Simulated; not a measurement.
# Sn8O15N, PBE: a self-consistent calculation at fixed positions

Program: an electronic-structure code (development build), plane waves with its own PAW datasets. The cell is a crystal's, with a point defect. It was generated, and needn't be a real material.

## Input

Lengths are in Å, energies in eV and positions fractional. Keys for the starting density, mixing and convergence are left out.

```yaml
crystal:
  lattice:
    - [4.80075399, 4.80075399, 0.0]
    - [-4.80075399, 4.80075399, 0.0]
    - [0.0, 0.0, 6.33699526]
  atoms:
    - { symbol: Sn, position: [0.0, 0.998550811, 0.998151545] }
    - { symbol: Sn, position: [0.0, 0.998550811, 0.501848455] }
    - { symbol: Sn, position: [0.5, 0.5, 0.0] }
    - { symbol: Sn, position: [0.5, 0.5, 0.5] }
    - { symbol: Sn, position: [0.5, 0.0, 0.25] }
    - { symbol: Sn, position: [0.5, 0.0, 0.75] }
    - { symbol: Sn, position: [0.0, 0.5, 0.25] }
    - { symbol: Sn, position: [0.0, 0.502253187, 0.75] }
    - { symbol: O, position: [0.304, 0.0, 0.0] }
    - { symbol: O, position: [0.304, 0.0, 0.5] }
    - { symbol: O, position: [0.804, 0.5, 0.0] }
    - { symbol: O, position: [0.804, 0.5, 0.5] }
    - { symbol: O, position: [0.696, 0.0, 0.0] }
    - { symbol: O, position: [0.696, 0.0, 0.5] }
    - { symbol: O, position: [0.196, 0.5, 0.0] }
    - { symbol: O, position: [0.196, 0.5, 0.5] }
    - { symbol: O, position: [0.5, 0.696, 0.25] }
    - { symbol: O, position: [0.5, 0.696, 0.75] }
    - { symbol: O, position: [0.0, 0.196, 0.25] }
    - { symbol: O, position: [0.0, 0.196, 0.75] }
    - { symbol: O, position: [0.5, 0.304, 0.25] }
    - { symbol: O, position: [0.5, 0.304, 0.75] }
    - { symbol: O, position: [0.0, 0.804, 0.25] }
    - { symbol: "N", position: [0.0, 0.804, 0.75], spin: 1.0 }
kpoints:
  mp_grid: { grid: [3, 3, 3], shift: [0.5, 0.5, 0.5] }
magnetization:
  spin_polarized: true
scf:
  occupations: { method: fermi_dirac }
hamiltonian:
  pseudopotentials: { kind: paw }
  xc: pbe
basis:
  ecutwfc: 420
```

## Result

- Free energy: -57085.9322 eV per cell, -2378.5805 eV per atom (its zero depends on the PAW datasets)
- Energy extrapolated to zero smearing: -57085.9269 eV per cell
- Valence electrons: 207
- k-points at the start of the run: 8
- Spin: collinear

Electrons near each atom are the smooth valence density's integral over a sphere (radii in Å: Sn 1.40, O 0.95, N 1.02). The spheres may overlap, only waves up to 11 Å⁻¹ are summed, and the values aren't ionic charges. The spin moments are the program's own, from other spheres that don't overlap.

| Atom | Electrons | Spin moment, μB |
|---|---|---|
| Sn 1 | 12.75 | 0.00 |
| Sn 2 | 12.75 | 0.00 |
| Sn 3 | 12.68 | 0.00 |
| Sn 4 | 12.68 | 0.00 |
| Sn 5 | 12.68 | 0.00 |
| Sn 6 | 12.69 | 0.00 |
| Sn 7 | 12.68 | 0.00 |
| Sn 8 | 12.75 | 0.00 |
| O 9 | 5.76 | 0.02 |
| O 10 | 5.76 | 0.02 |
| O 11 | 5.77 | 0.01 |
| O 12 | 5.77 | 0.01 |
| O 13 | 5.76 | 0.02 |
| O 14 | 5.76 | 0.02 |
| O 15 | 5.77 | 0.01 |
| O 16 | 5.77 | 0.01 |
| O 17 | 5.77 | 0.00 |
| O 18 | 5.77 | 0.00 |
| O 19 | 5.75 | 0.01 |
| O 20 | 5.76 | 0.01 |
| O 21 | 5.76 | 0.01 |
| O 22 | 5.77 | 0.00 |
| O 23 | 5.77 | -0.01 |
| N 24 | 4.86 | 0.63 |

Long-wave Fourier components of the smooth valence density, as its integral over the cell times exp(-iG·r), in electrons:

| h k l | d, Å | Re | Im |
|---|---|---|---|
| 0 1 0 | 6.789 | -0.36 | -0.62 |
| 1 0 0 | 6.789 | -1.00 | 0.00 |
| 0 0 1 | 6.337 | 0.00 | -0.81 |
| 1 1 0 | 4.801 | -0.34 | -0.66 |
| 1 -1 0 | 4.801 | -0.34 | 0.66 |
| 0 1 1 | 4.633 | 0.93 | -0.13 |
| 0 1 -1 | 4.633 | -0.93 | 0.13 |
| 1 0 1 | 4.633 | 0.00 | -0.83 |
| 1 0 -1 | 4.633 | 0.00 | 0.83 |
| 1 1 1 | 3.827 | 0.91 | -0.15 |
| 1 1 -1 | 3.827 | -0.91 | 0.15 |
| 1 -1 1 | 3.827 | -0.91 | -0.15 |
| 1 -1 -1 | 3.827 | 0.91 | 0.15 |
| 0 2 0 | 3.395 | 79.6 | -0.64 |

This state isn't known to be the ground state.
